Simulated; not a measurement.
# SnCH4, r2SCAN: a self-consistent calculation at fixed positions

Program: an electronic-structure code (development build), plane waves with its own PAW datasets. The system is an isolated atom, molecule or cluster in a periodic box.

## Input

Lengths are in Å, energies in eV and positions fractional. Keys for the starting density, mixing and convergence are left out.

```yaml
crystal:
  lattice:
    - [11.599133, 0.0, 0.0]
    - [0.0, 13.230163, 0.0]
    - [0.0, 0.0, 11.185309]
  atoms:
    - { symbol: Sn, position: [0.498911638, 0.550702978, 0.499835331], spin: 0.5 }
    - { symbol: C, position: [0.537357347, 0.414921689, 0.536506069], spin: 0.5 }
    - { symbol: H, position: [0.56940047, 0.645668982, 0.561342321] }
    - { symbol: H, position: [0.393341966, 0.569604007, 0.396675401] }
    - { symbol: H, position: [0.606658034, 0.400988886, 0.603324599] }
    - { symbol: H, position: [0.494382925, 0.354331018, 0.499502588] }
kpoints:
  mp_grid: { grid: [1, 1, 1], shift: [0.0, 0.0, 0.0] }
magnetization:
  spin_polarized: true
scf:
  occupations: { method: fermi_dirac, width: 0.0254 }
hamiltonian:
  pseudopotentials: { kind: paw }
  xc: r2scan
basis:
  ecutwfc: 500
total_charge: 1
```

## Result

- Free energy: -6344.6632 eV per cell, -1057.4439 eV per atom (its zero depends on the PAW datasets)
- Energy extrapolated to zero smearing: -6344.6632 eV per cell
- Valence electrons: 21
- k-points at the start of the run: 1
- Spin: collinear
- Total spin moment of the cell: about 1.0 μB

Electrons near each atom are the smooth valence density's integral over a sphere (radii in Å: Sn 1.40, C 1.06, H 0.66). The spheres may overlap, only waves up to 11 Å⁻¹ are summed, and the values aren't ionic charges. The spin moments are the program's own, from other spheres that don't overlap.

| Atom | Electrons | Spin moment, μB |
|---|---|---|
| Sn 1 | 12.63 | 0.01 |
| C 2 | 4.20 | 0.13 |
| H 3 | 0.66 | -0.01 |
| H 4 | 0.64 | -0.01 |
| H 5 | 0.82 | -0.01 |
| H 6 | 0.93 | -0.01 |

Long-wave Fourier components of the smooth valence density, as its integral over the cell times exp(-iG·r), in electrons:

| h k l | d, Å | Re | Im |
|---|---|---|---|
| 0 1 0 | 13.230 | -18.3 | 2.00 |
| 1 0 0 | 11.599 | -19.7 | 1.13 |
| 0 0 1 | 11.185 | -19.7 | 1.16 |
| 1 1 0 | 8.722 | 17.9 | -2.72 |
| 1 -1 0 | 8.722 | 16.5 | 1.13 |
| 0 1 1 | 8.542 | 17.9 | -2.77 |
| 0 1 -1 | 8.542 | 16.5 | -1.11 |
| 1 0 1 | 8.052 | 17.5 | -2.14 |
| 1 0 -1 | 8.052 | 19.6 | 0.03 |
| 1 1 1 | 6.878 | -16.5 | 3.40 |
| 1 1 -1 | 6.878 | -17.1 | 1.85 |
| 1 -1 1 | 6.878 | -14.2 | -0.31 |
| 1 -1 -1 | 6.878 | -17.1 | -1.93 |
| 0 2 0 | 6.615 | 11.6 | -3.81 |

This state isn't known to be the ground state.
